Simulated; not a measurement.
# Os4Th2, a composed functional: a self-consistent calculation at fixed positions

Program: an electronic-structure code (development build), plane waves with its own PAW datasets. The cell is strained, with displaced atoms. It was generated, and needn't be a real material.

## Input

Lengths are in Å, energies in eV and positions fractional. Keys for the starting density, mixing and convergence are left out.

```yaml
crystal:
  lattice:
    - [0.01185, 3.912987, 3.832711]
    - [3.780101, 0.012457, 3.832104]
    - [3.791149, 3.923428, 0.001409]
  atoms:
    - { symbol: Os, position: [0.61495, 0.643678, 0.619083] }
    - { symbol: Os, position: [0.135409, 0.639667, 0.591965] }
    - { symbol: Os, position: [0.629713, 0.612492, 0.13966] }
    - { symbol: Os, position: [0.633205, 0.116508, 0.62986] }
    - { symbol: Th, position: [0.991277, 0.027522, 0.98535] }
    - { symbol: Th, position: [0.263535, 0.22946, 0.237778] }
kpoints:
  mp_grid: { grid: [4, 4, 4], shift: [0.0, 0.0, 0.0] }
magnetization:
  spin_polarized: false
scf:
  occupations: { method: fermi_dirac }
  lower_state_search: "off"
hamiltonian:
  pseudopotentials: { kind: paw }
  xc: { exchange: { rpbe: 0.85, pbe: 0.15 }, correlation: lda }
basis:
  ecutwfc: 420
```

## Result

- Free energy: -72647.6245 eV per cell, -12107.9374 eV per atom (its zero depends on the PAW datasets)
- Energy extrapolated to zero smearing: -72647.5414 eV per cell
- Valence electrons: 88
- k-points at the start of the run: 36
- Spin: not polarised

Electrons near each atom are the smooth valence density's integral over a sphere (radii in Å: Os 1.40, Th 1.40). The spheres may overlap, only waves up to 11 Å⁻¹ are summed, and the values aren't ionic charges.

| Atom | Electrons |
|---|---|
| Os 1 | 15.05 |
| Os 2 | 15.08 |
| Os 3 | 15.08 |
| Os 4 | 15.08 |
| Th 5 | 8.79 |
| Th 6 | 8.81 |

Long-wave Fourier components of the smooth valence density, as its integral over the cell times exp(-iG·r), in electrons:

| h k l | d, Å | Re | Im |
|---|---|---|---|
| 1 1 1 | 4.444 | -11.2 | -10.5 |
| 0 0 1 | 4.442 | -12.3 | 8.22 |
| 1 0 0 | 4.426 | -11.3 | 10.3 |
| 0 1 0 | 4.425 | -7.84 | 10.7 |
| 1 0 1 | 3.912 | -0.09 | 0.84 |
| 1 1 0 | 3.832 | 1.65 | -1.08 |
| 0 1 1 | 3.780 | 0.39 | -1.56 |
| 2 1 1 | 2.738 | 6.09 | -1.31 |
| 0 1 -1 | 2.737 | 5.71 | -6.53 |
| 1 1 2 | 2.726 | 5.79 | 3.40 |
| 1 -1 0 | 2.710 | 5.67 | 1.28 |
| 1 2 1 | 2.691 | 5.76 | 1.00 |
| 1 0 -1 | 2.691 | 6.11 | 1.13 |
| 2 1 2 | 2.351 | 12.7 | -10.2 |

This state isn't known to be the ground state.
